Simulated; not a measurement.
# K2Rh2As2, PBE: a self-consistent calculation at fixed positions

Program: an electronic-structure code (development build), plane waves with its own PAW datasets. The cell is a known structure type with other elements put in, at an estimated volume. It was generated, and needn't be a real material.

## Input

Lengths are in Å, energies in eV and positions fractional. Keys for the starting density, mixing and convergence are left out.

```yaml
crystal:
  lattice:
    - [3.040951, 3.786717, 0.0]
    - [3.040951, -3.786717, 0.0]
    - [0.0, 0.0, -6.290291]
  atoms:
    - { symbol: K, position: [0.373, 0.627, 0.75] }
    - { symbol: K, position: [0.627, 0.373, 0.25] }
    - { symbol: Rh, position: [0.0, 0.0, 0.0] }
    - { symbol: Rh, position: [0.0, 0.0, 0.5] }
    - { symbol: As, position: [0.792, 0.208, 0.75] }
    - { symbol: As, position: [0.208, 0.792, 0.25] }
kpoints:
  mp_grid: { grid: [4, 4, 3], shift: [0.0, 0.0, 0.5] }
magnetization:
  spin_polarized: false
scf:
  occupations: { method: fermi_dirac, width: 0.1335 }
  lower_state_search: "off"
hamiltonian:
  pseudopotentials: { kind: paw }
  xc: pbe
basis:
  ecutwfc: 420
```

## Result

- Free energy: -25592.2030 eV per cell, -4265.3672 eV per atom (its zero depends on the PAW datasets)
- Energy extrapolated to zero smearing: -25592.0849 eV per cell
- Valence electrons: 82
- k-points at the start of the run: 14
- Spin: not polarised

Electrons near each atom are the smooth valence density's integral over a sphere (radii in Å: K 1.40, Rh 1.40, As 1.40). The spheres may overlap, only waves up to 11 Å⁻¹ are summed, and the values aren't ionic charges.

| Atom | Electrons |
|---|---|
| K 1 | 7.92 |
| K 2 | 7.92 |
| Rh 3 | 16.39 |
| Rh 4 | 16.39 |
| As 5 | 14.43 |
| As 6 | 14.43 |

Long-wave Fourier components of the smooth valence density, as its integral over the cell times exp(-iG·r), in electrons:

| h k l | d, Å | Re | Im |
|---|---|---|---|
| 0 1 0 | 4.742 | 25.0 | 0.00 |
| 1 0 0 | 4.742 | 25.0 | 0.00 |
| 1 -1 0 | 3.787 | 5.10 | 0.00 |
| 0 1 1 | 3.787 | 13.4 | 0.00 |
| 0 1 -1 | 3.787 | -13.4 | 0.00 |
| 1 0 1 | 3.787 | -13.4 | 0.00 |
| 1 0 -1 | 3.787 | 13.4 | 0.00 |
| 1 -1 1 | 3.244 | -21.3 | 0.00 |
| 1 -1 -1 | 3.244 | 21.3 | 0.00 |
| 0 0 2 | 3.145 | -8.88 | 0.00 |
| 1 1 0 | 3.041 | 52.0 | 0.00 |
| 0 1 2 | 2.621 | 20.3 | 0.00 |
| 0 1 -2 | 2.621 | 20.3 | 0.00 |
| 1 0 2 | 2.621 | 20.3 | 0.00 |

This state isn't known to be the ground state.
